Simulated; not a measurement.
# Nb5Pd4P4, a composed functional: a self-consistent calculation at fixed positions

Program: an electronic-structure code (development build), plane waves with its own PAW datasets. The cell matches entry 6000047 of the Crystallography Open Database, at 1.000 times its volume per atom.

## Input

Lengths are in Å, energies in eV and positions fractional. Keys for the starting density, mixing and convergence are left out.

```yaml
crystal:
  lattice:
    - [0.0, 0.0, 3.637473]
    - [5.153336, -5.153336, 1.818736]
    - [5.153336, 5.153336, -1.818736]
  atoms:
    - { symbol: Nb, position: [0.0, 0.0, 0.0] }
    - { symbol: Nb, position: [0.37722, 0.93317, 0.68761] }
    - { symbol: Nb, position: [0.31039, 0.31239, 0.93317] }
    - { symbol: Nb, position: [0.62278, 0.06683, 0.31239] }
    - { symbol: Nb, position: [0.68961, 0.68761, 0.06683] }
    - { symbol: Pd, position: [0.11385, 0.2915, 0.5192] }
    - { symbol: Pd, position: [0.40535, 0.4808, 0.2915] }
    - { symbol: Pd, position: [0.88615, 0.7085, 0.4808] }
    - { symbol: Pd, position: [0.59465, 0.5192, 0.7085] }
    - { symbol: P, position: [0.2434, 0.8174, 0.3042] }
    - { symbol: P, position: [0.0608, 0.6958, 0.8174] }
    - { symbol: P, position: [0.7566, 0.1826, 0.6958] }
    - { symbol: P, position: [0.9392, 0.3042, 0.1826] }
kpoints:
  mp_grid: { grid: [5, 3, 3], shift: [0.5, 0.0, 0.0] }
magnetization:
  spin_polarized: false
scf:
  occupations: { method: fermi_dirac }
  lower_state_search: "off"
hamiltonian:
  pseudopotentials: { kind: paw }
  xc: { exchange: r2scan, correlation: pbe }
basis:
  ecutwfc: 500
```

## Result

- Free energy: -53804.2955 eV per cell, -4138.7920 eV per atom (its zero depends on the PAW datasets)
- Energy extrapolated to zero smearing: -53804.2036 eV per cell
- Valence electrons: 157
- k-points at the start of the run: 23
- Spin: not polarised

Electrons near each atom are the smooth valence density's integral over a sphere (radii in Å: Nb 1.40, Pd 1.40, P 1.39). The spheres may overlap, only waves up to 11 Å⁻¹ are summed, and the values aren't ionic charges.

| Atom | Electrons |
|---|---|
| Nb 1 | 11.56 |
| Nb 2 | 11.36 |
| Nb 3 | 11.36 |
| Nb 4 | 11.36 |
| Nb 5 | 11.36 |
| Pd 6 | 17.71 |
| Pd 7 | 17.71 |
| Pd 8 | 17.71 |
| Pd 9 | 17.71 |
| P 10 | 5.26 |
| P 11 | 5.26 |
| P 12 | 5.26 |
| P 13 | 5.26 |

Long-wave Fourier components of the smooth valence density, as its integral over the cell times exp(-iG·r), in electrons:

| h k l | d, Å | Re | Im |
|---|---|---|---|
| 0 1 0 | 7.288 | -17.2 | 0.00 |
| 0 0 1 | 7.288 | -17.2 | 0.00 |
| 0 1 1 | 5.153 | 9.90 | 0.00 |
| 0 1 -1 | 5.153 | 9.90 | 0.00 |
| 0 2 0 | 3.644 | 3.23 | 0.00 |
| 0 0 2 | 3.644 | 3.23 | 0.00 |
| 1 1 0 | 3.430 | -6.55 | 0.00 |
| 1 0 0 | 3.430 | -6.55 | 0.00 |
| 1 0 -1 | 3.430 | -6.55 | 0.00 |
| 1 1 -1 | 3.430 | -6.55 | 0.00 |
| 0 2 1 | 3.259 | 4.12 | 0.00 |
| 0 1 2 | 3.259 | 13.5 | 0.00 |
| 0 2 -1 | 3.259 | 13.5 | 0.00 |
| 0 1 -2 | 3.259 | 4.12 | 0.00 |

This state isn't known to be the ground state.
